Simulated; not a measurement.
# Se6PdZn, r2SCAN: a self-consistent calculation at fixed positions

Program: an electronic-structure code (development build), plane waves with its own PAW datasets. The cell is a known structure type with other elements put in, at an estimated volume. It was generated, and needn't be a real material.

## Input

Lengths are in Å, energies in eV and positions fractional. Keys for the starting density, mixing and convergence are left out.

```yaml
crystal:
  lattice:
    - [3.066005, 5.310469, 0.0]
    - [-3.066005, 5.310469, 0.0]
    - [0.0, -3.540313, 5.653007]
  atoms:
    - { symbol: Se, position: [0.244, 0.624, 0.775] }
    - { symbol: Se, position: [0.907, 0.244, 0.775] }
    - { symbol: Se, position: [0.624, 0.907, 0.775] }
    - { symbol: Se, position: [0.756, 0.376, 0.225] }
    - { symbol: Se, position: [0.093, 0.756, 0.225] }
    - { symbol: Se, position: [0.376, 0.093, 0.225] }
    - { symbol: Pd, position: [0.0, 0.0, 0.0] }
    - { symbol: Zn, position: [0.5, 0.5, 0.5] }
kpoints:
  mp_grid: { grid: [4, 4, 3], shift: [0.0, 0.0, 0.0] }
magnetization:
  spin_polarized: false
scf:
  occupations: { method: fermi_dirac }
  lower_state_search: "off"
hamiltonian:
  pseudopotentials: { kind: paw }
  xc: r2scan
basis:
  ecutwfc: 500
```

## Result

- Free energy: -43176.3061 eV per cell, -5397.0383 eV per atom (its zero depends on the PAW datasets)
- Energy extrapolated to zero smearing: -43176.1681 eV per cell
- Valence electrons: 126
- k-points at the start of the run: 26
- Spin: not polarised

Electrons near each atom are the smooth valence density's integral over a sphere (radii in Å: Se 1.40, Pd 1.40, Zn 1.40). The spheres may overlap, only waves up to 11 Å⁻¹ are summed, and the values aren't ionic charges.

| Atom | Electrons |
|---|---|
| Se 1 | 14.97 |
| Se 2 | 14.97 |
| Se 3 | 14.97 |
| Se 4 | 14.97 |
| Se 5 | 14.97 |
| Se 6 | 14.97 |
| Pd 7 | 18.22 |
| Zn 8 | 11.31 |

Long-wave Fourier components of the smooth valence density, as its integral over the cell times exp(-iG·r), in electrons:

| h k l | d, Å | Re | Im |
|---|---|---|---|
| 0 0 1 | 5.653 | 18.3 | 0.00 |
| 0 1 0 | 5.068 | 9.22 | 0.00 |
| 1 0 0 | 5.068 | 9.22 | 0.00 |
| 1 1 -1 | 5.068 | 9.22 | 0.00 |
| 0 1 -1 | 4.501 | 31.6 | 0.00 |
| 1 0 -1 | 4.501 | 31.6 | 0.00 |
| 1 1 0 | 4.501 | 31.6 | 0.00 |
| 1 1 -2 | 3.313 | 16.0 | 0.00 |
| 0 1 1 | 3.313 | 16.0 | 0.00 |
| 1 0 1 | 3.313 | 16.0 | 0.00 |
| 1 2 -1 | 3.066 | -11.6 | 0.00 |
| 1 -1 0 | 3.066 | -11.6 | 0.00 |
| 2 1 -1 | 3.066 | -11.6 | 0.00 |
| 1 0 -2 | 2.858 | 1.40 | 0.00 |

This state isn't known to be the ground state.
